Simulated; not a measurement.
# Ba3Si2Ge2, r2SCAN: a self-consistent calculation at fixed positions

Program: an electronic-structure code (development build), plane waves with its own PAW datasets. The cell is a known structure type with other elements put in, at an estimated volume, with no exact symmetry. It was generated, and needn't be a real material.

## Input

Lengths are in Å, energies in eV and positions fractional. Keys for the starting density, mixing and convergence are left out.

```yaml
crystal:
  lattice:
    - [-0.16726779, -0.01249679, 5.11688567]
    - [4.30774904, 0.05102303, -0.1383968]
    - [2.35626624, 10.22881474, -2.65170728]
  atoms:
    - { symbol: Ba, position: [0.981153, 0.44349, 0.012771] }
    - { symbol: Si, position: [0.361626, 0.600544, 0.756317] }
    - { symbol: Si, position: [0.698261, 0.340234, 0.278613] }
    - { symbol: Ge, position: [0.480932, 0.976072, 0.905637] }
    - { symbol: Ge, position: [0.564977, 0.89012, 0.113723] }
    - { symbol: Ba, position: [0.217029, 0.828611, 0.389845] }
    - { symbol: Ba, position: [0.787141, 0.143022, 0.670534] }
kpoints:
  mp_grid: { grid: [4, 4, 2], shift: [0.0, 0.5, 0.0] }
magnetization:
  spin_polarized: false
scf:
  occupations: { method: fermi_dirac }
  lower_state_search: "off"
hamiltonian:
  pseudopotentials: { kind: paw }
  xc: r2scan
basis:
  ecutwfc: 500
```

## Result

- Free energy: -27779.4127 eV per cell, -3968.4875 eV per atom (its zero depends on the PAW datasets)
- Energy extrapolated to zero smearing: -27779.3358 eV per cell
- Valence electrons: 66
- k-points at the start of the run: 16
- Spin: not polarised

Electrons near each atom are the smooth valence density's integral over a sphere (radii in Å: Ba 1.40, Si 1.40, Ge 1.40). The spheres may overlap, only waves up to 11 Å⁻¹ are summed, and the values aren't ionic charges.

| Atom | Electrons |
|---|---|
| Ba 1 | 7.39 |
| Si 2 | 3.10 |
| Si 3 | 3.00 |
| Ge 4 | 13.25 |
| Ge 5 | 13.15 |
| Ba 6 | 7.36 |
| Ba 7 | 7.40 |

Long-wave Fourier components of the smooth valence density, as its integral over the cell times exp(-iG·r), in electrons:

| h k l | d, Å | Re | Im |
|---|---|---|---|
| 0 0 1 | 10.195 | 18.7 | 0.17 |
| 0 0 2 | 5.097 | 5.01 | 0.28 |
| 1 0 -1 | 4.960 | -12.4 | 4.86 |
| 1 0 0 | 4.951 | -16.2 | 4.56 |
| 0 1 1 | 4.227 | 14.7 | 5.40 |
| 0 1 0 | 4.188 | 17.9 | 7.02 |
| 1 0 -2 | 4.091 | -13.5 | -1.97 |
| 1 0 1 | 4.077 | -13.8 | 3.79 |
| 0 1 2 | 3.673 | 0.56 | 4.69 |
| 0 1 -1 | 3.596 | 1.28 | 2.39 |
| 1 -1 -1 | 3.400 | -11.1 | 10.5 |
| 0 0 3 | 3.398 | 3.33 | -3.83 |
| 1 -1 -2 | 3.246 | -20.9 | 5.21 |
| 1 -1 0 | 3.205 | -24.5 | 11.1 |

This state isn't known to be the ground state.
